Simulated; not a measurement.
# Gd4Ga4, r2SCAN: a self-consistent calculation at fixed positions

Program: an electronic-structure code (development build), plane waves with its own PAW datasets. The cell is a known structure type with other elements put in, then strained and with its atoms displaced. It was generated, and needn't be a real material.

## Input

Lengths are in Å, energies in eV and positions fractional. Keys for the starting density, mixing and convergence are left out.

```yaml
crystal:
  lattice:
    - [7.873027, 0.068468, 0.038452]
    - [0.03313, 3.818335, 0.05483]
    - [0.027745, 0.081762, 5.585955]
  atoms:
    - { symbol: Gd, position: [0.181685, 0.248372, 0.386622] }
    - { symbol: Gd, position: [0.319546, 0.752854, 0.890866] }
    - { symbol: Gd, position: [0.686632, 0.245363, 0.117245] }
    - { symbol: Gd, position: [0.826454, 0.756166, 0.605436] }
    - { symbol: Ga, position: [0.537312, 0.238821, 0.626641] }
    - { symbol: Ga, position: [0.963789, 0.749988, 0.130458] }
    - { symbol: Ga, position: [0.034401, 0.246147, 0.875859] }
    - { symbol: Ga, position: [0.464556, 0.759703, 0.369865] }
kpoints:
  mp_grid: { grid: [3, 5, 3], shift: [0.5, 0.5, 0.0] }
magnetization:
  spin_polarized: false
scf:
  occupations: { method: fermi_dirac }
  lower_state_search: standard
hamiltonian:
  pseudopotentials: { kind: paw }
  xc: r2scan
basis:
  ecutwfc: 500
```

## Result

- Free energy: -52517.3866 eV per cell, -6564.6733 eV per atom (its zero depends on the PAW datasets)
- Energy extrapolated to zero smearing: -52517.1045 eV per cell
- Valence electrons: 124
- k-points at the start of the run: 23
- Spin: not polarised

Electrons near each atom are the smooth valence density's integral over a sphere (radii in Å: Gd 1.40, Ga 1.40). The spheres may overlap, only waves up to 11 Å⁻¹ are summed, and the values aren't ionic charges.

| Atom | Electrons |
|---|---|
| Gd 1 | 15.96 |
| Gd 2 | 15.95 |
| Gd 3 | 15.96 |
| Gd 4 | 15.95 |
| Ga 5 | 12.43 |
| Ga 6 | 12.50 |
| Ga 7 | 12.47 |
| Ga 8 | 12.45 |

Long-wave Fourier components of the smooth valence density, as its integral over the cell times exp(-iG·r), in electrons:

| h k l | d, Å | Re | Im |
|---|---|---|---|
| 1 0 0 | 7.872 | 1.14 | 0.17 |
| 0 0 1 | 5.584 | -0.35 | -1.67 |
| 1 0 1 | 4.575 | 12.5 | -0.55 |
| 1 0 -1 | 4.534 | 11.3 | -0.49 |
| 2 0 0 | 3.936 | 4.69 | 1.48 |
| 0 1 0 | 3.817 | 2.82 | 0.00 |
| 1 1 0 | 3.458 | -0.52 | 0.46 |
| 1 -1 0 | 3.411 | -1.51 | 0.33 |
| 2 0 1 | 3.232 | -10.7 | 1.29 |
| 2 0 -1 | 3.203 | 9.46 | -1.05 |
| 0 1 1 | 3.194 | -1.73 | 0.24 |
| 0 1 -1 | 3.110 | 0.11 | -0.43 |
| 1 1 1 | 2.980 | 23.5 | -1.07 |
| 1 -1 -1 | 2.940 | -22.6 | 1.13 |

This state isn't known to be the ground state.
